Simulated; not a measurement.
# NaRhRb2F6, a composed functional +U: a self-consistent calculation at fixed positions

Program: an electronic-structure code (development build), plane waves with its own PAW datasets. The cell is strained, with displaced atoms. It was generated, and needn't be a real material.

## Input

Lengths are in Å, energies in eV and positions fractional. Keys for the starting density, mixing and convergence are left out.

```yaml
crystal:
  lattice:
    - [0.001442, 4.361359, 4.040393]
    - [4.20402, 0.044129, 3.997706]
    - [4.322857, 4.437509, -0.074708]
  atoms:
    - { symbol: Na, position: [0.512897, 0.49516, 0.490582] }
    - { symbol: Rh, position: [0.999524, 0.999845, 0.964172] }
    - { symbol: Rb, position: [0.223422, 0.247208, 0.237553] }
    - { symbol: Rb, position: [0.730256, 0.767013, 0.740174] }
    - { symbol: F, position: [0.727312, 0.264221, 0.212221] }
    - { symbol: F, position: [0.274469, 0.787684, 0.219435] }
    - { symbol: F, position: [0.2434, 0.759874, 0.765046] }
    - { symbol: F, position: [0.731289, 0.225711, 0.79489] }
    - { symbol: F, position: [0.243528, 0.190357, 0.765544] }
    - { symbol: F, position: [0.78138, 0.75296, 0.258155] }
kpoints:
  mp_grid: { grid: [4, 4, 4], shift: [0.0, 0.0, 0.5] }
magnetization:
  spin_polarized: false
scf:
  occupations: { method: fermi_dirac }
  lower_state_search: "off"
hamiltonian:
  pseudopotentials: { kind: paw }
  xc:
    exchange: { pbe: { weight: 1.0, kappa: 0.602, mu: 0.2226 } }
    correlation: pbe
  hubbard:
    projectors: all-electron-ortho-atomic
    sites: [{ species: Rh, l: d, u: 2.79, j: 0.99 }]
basis:
  ecutwfc: 420
```

## Result

- Free energy: -19264.0208 eV per cell, -1926.4021 eV per atom (its zero depends on the PAW datasets)
- Energy extrapolated to zero smearing: -19264.0207 eV per cell
- Valence electrons: 86
- k-points at the start of the run: 32
- Spin: not polarised

Electrons near each atom are the smooth valence density's integral over a sphere (radii in Å: Na 1.40, Rh 1.40, Rb 1.40, F 0.96). The spheres may overlap, only waves up to 11 Å⁻¹ are summed, and the values aren't ionic charges.

| Atom | Electrons |
|---|---|
| Na 1 | 8.51 |
| Rh 2 | 17.00 |
| Rb 3 | 7.48 |
| Rb 4 | 7.48 |
| F 5 | 6.67 |
| F 6 | 6.66 |
| F 7 | 6.75 |
| F 8 | 6.72 |
| F 9 | 6.83 |
| F 10 | 6.75 |

Eigenvalues of the Hubbard occupation matrices (for one spin):

- Rh 2 4d: 0.32 0.35 0.99 0.99 1.00

Long-wave Fourier components of the smooth valence density, as its integral over the cell times exp(-iG·r), in electrons:

| h k l | d, Å | Re | Im |
|---|---|---|---|
| 0 0 1 | 4.983 | 11.4 | 2.44 |
| 1 0 0 | 4.870 | 5.43 | 0.59 |
| 1 1 1 | 4.862 | 9.63 | 3.21 |
| 0 1 0 | 4.801 | 11.6 | 0.16 |
| 1 0 1 | 4.376 | 20.7 | 1.18 |
| 0 1 1 | 4.260 | 20.8 | 3.54 |
| 1 1 0 | 4.055 | 21.2 | -3.15 |
| 1 1 2 | 3.096 | 14.3 | 6.73 |
| 1 -1 0 | 3.011 | 14.2 | -4.02 |
| 0 1 -1 | 2.985 | 15.4 | -7.80 |
| 1 0 -1 | 2.979 | 13.5 | -2.54 |
| 2 1 1 | 2.964 | 14.3 | 8.24 |
| 1 2 1 | 2.897 | 14.6 | -0.02 |
| 1 0 2 | 2.646 | 1.48 | 5.24 |

This state isn't known to be the ground state.
